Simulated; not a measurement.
# Ga3La, r2SCAN: a self-consistent calculation at fixed positions

Program: an electronic-structure code (development build), plane waves with its own PAW datasets. The cell is a known structure type with other elements put in, at an estimated volume. It was generated, and needn't be a real material.

## Input

Lengths are in Å, energies in eV and positions fractional. Keys for the starting density, mixing and convergence are left out.

```yaml
crystal:
  lattice:
    - [0.0, 4.061574, 0.0]
    - [4.061574, 0.0, 0.0]
    - [2.030787, 2.030787, -4.681245]
  atoms:
    - { symbol: Ga, position: [0.5, 0.5, 0.0] }
    - { symbol: Ga, position: [0.75, 0.25, 0.5] }
    - { symbol: Ga, position: [0.25, 0.75, 0.5] }
    - { symbol: La, position: [0.0, 0.0, 0.0] }
kpoints:
  mp_grid: { grid: [5, 5, 4], shift: [0.0, 0.0, 0.0] }
magnetization:
  spin_polarized: false
scf:
  occupations: { method: tetrahedron }
  lower_state_search: "off"
hamiltonian:
  pseudopotentials: { kind: paw }
  xc: r2scan
basis:
  ecutwfc: 500
```

## Result

- Free energy: -17636.1651 eV per cell, -4409.0413 eV per atom (its zero depends on the PAW datasets)
- Valence electrons: 50
- k-points at the start of the run: 33
- Spin: not polarised

Electrons near each atom are the smooth valence density's integral over a sphere (radii in Å: Ga 1.40, La 1.40). The spheres may overlap, only waves up to 11 Å⁻¹ are summed, and the values aren't ionic charges.

| Atom | Electrons |
|---|---|
| Ga 1 | 12.09 |
| Ga 2 | 11.94 |
| Ga 3 | 11.94 |
| La 4 | 8.40 |

Long-wave Fourier components of the smooth valence density, as its integral over the cell times exp(-iG·r), in electrons:

| h k l | d, Å | Re | Im |
|---|---|---|---|
| 0 0 1 | 4.681 | -3.89 | 0.00 |
| 0 1 0 | 3.726 | -4.61 | 0.00 |
| 0 1 1 | 3.726 | -4.61 | 0.00 |
| 1 0 0 | 3.726 | -4.61 | 0.00 |
| 1 0 1 | 3.726 | -4.61 | 0.00 |
| 1 1 1 | 2.872 | -5.28 | 0.00 |
| 1 -1 0 | 2.872 | -5.28 | 0.00 |
| 0 1 2 | 2.475 | -5.37 | 0.00 |
| 0 1 -1 | 2.475 | -5.36 | 0.00 |
| 1 0 2 | 2.475 | -5.37 | 0.00 |
| 1 0 -1 | 2.475 | -5.36 | 0.00 |
| 1 1 0 | 2.448 | 26.6 | 0.00 |
| 1 1 2 | 2.448 | 26.6 | 0.00 |
| 1 -1 1 | 2.448 | 26.6 | 0.00 |

This state isn't known to be the ground state.
